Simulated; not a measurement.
# H8Zn4, a composed functional: a self-consistent calculation at fixed positions

Program: an electronic-structure code (development build), plane waves with its own PAW datasets. The cell is a slab in vacuum. It was generated, and needn't be a real material.

## Input

Lengths are in Å, energies in eV and positions fractional. Keys for the starting density, mixing and convergence are left out.

```yaml
crystal:
  lattice:
    - [3.070767, 0.0, 0.0]
    - [-1.400267, -2.725367, 0.0]
    - [0.0, 0.0, 26.2495678]
  atoms:
    - { symbol: H, position: [0.472852, 0.514178, 0.3684747] }
    - { symbol: H, position: [0.153541, 0.891565, 0.46342932] }
    - { symbol: H, position: [0.771683, 0.279959, 0.57431533] }
    - { symbol: H, position: [0.424385, 0.615253, 0.67618515] }
    - { symbol: H, position: [0.177758, 0.83965, 0.32381486] }
    - { symbol: H, position: [0.843013, 0.218704, 0.41966614] }
    - { symbol: H, position: [0.482615, 0.594841, 0.52011983] }
    - { symbol: H, position: [0.135222, 0.966282, 0.62399874] }
    - { symbol: Zn, position: [0.845226, 0.185588, 0.34592461] }
    - { symbol: Zn, position: [0.432616, 0.505397, 0.4457981] }
    - { symbol: Zn, position: [0.159113, 0.922152, 0.54044744] }
    - { symbol: Zn, position: [0.826163, 0.321573, 0.6442872] }
kpoints:
  mp_grid: { grid: [7, 7, 1], shift: [0.0, 0.5, 0.0] }
magnetization:
  spin_polarized: false
scf:
  occupations: { method: methfessel_paxton, width: 0.2277 }
  lower_state_search: "off"
hamiltonian:
  pseudopotentials: { kind: paw }
  xc: { exchange: rpw86, correlation: none }
efield:
  axis: 3
  dipole_correction: true
basis:
  ecutwfc: 420
```

## Result

- Free energy: -13351.6384 eV per cell, -1112.6365 eV per atom (its zero depends on the PAW datasets)
- Energy extrapolated to zero smearing: -13351.6397 eV per cell
- Valence electrons: 56
- k-points at the start of the run: 25
- Spin: not polarised

Electrons near each atom are the smooth valence density's integral over a sphere (radii in Å: H 0.66, Zn 1.40). The spheres may overlap, only waves up to 11 Å⁻¹ are summed, and the values aren't ionic charges.

| Atom | Electrons |
|---|---|
| H 1 | 0.73 |
| H 2 | 0.74 |
| H 3 | 0.71 |
| H 4 | 0.65 |
| H 5 | 0.68 |
| H 6 | 0.73 |
| H 7 | 0.73 |
| H 8 | 0.73 |
| Zn 9 | 11.33 |
| Zn 10 | 11.50 |
| Zn 11 | 11.34 |
| Zn 12 | 11.30 |

Long-wave Fourier components of the smooth valence density, as the integral over the cell of the density times exp(-iG·r), in electrons:

| h k l | d, Å | Re | Im |
|---|---|---|---|
| 0 0 1 | 26.250 | -42.8 | -1.58 |
| 0 0 2 | 13.125 | 14.0 | 1.47 |
| 0 0 3 | 8.750 | 8.73 | -0.05 |
| 0 0 4 | 6.562 | -11.4 | -0.73 |
| 0 0 5 | 5.250 | -1.08 | -0.32 |
| 0 0 6 | 4.375 | 12.1 | 1.88 |
| 0 0 7 | 3.750 | -9.14 | -1.32 |
| 0 0 8 | 3.281 | -6.69 | -2.60 |
| 0 0 9 | 2.917 | 23.3 | 8.03 |
| 1 0 0 | 2.731 | 4.86 | 2.64 |
| 0 1 0 | 2.725 | -1.47 | -9.75 |
| 1 0 1 | 2.717 | -1.67 | 4.32 |
| 1 0 -1 | 2.717 | -2.28 | -0.51 |
| 0 1 1 | 2.711 | 0.00 | 3.49 |

This state isn't known to be the ground state.
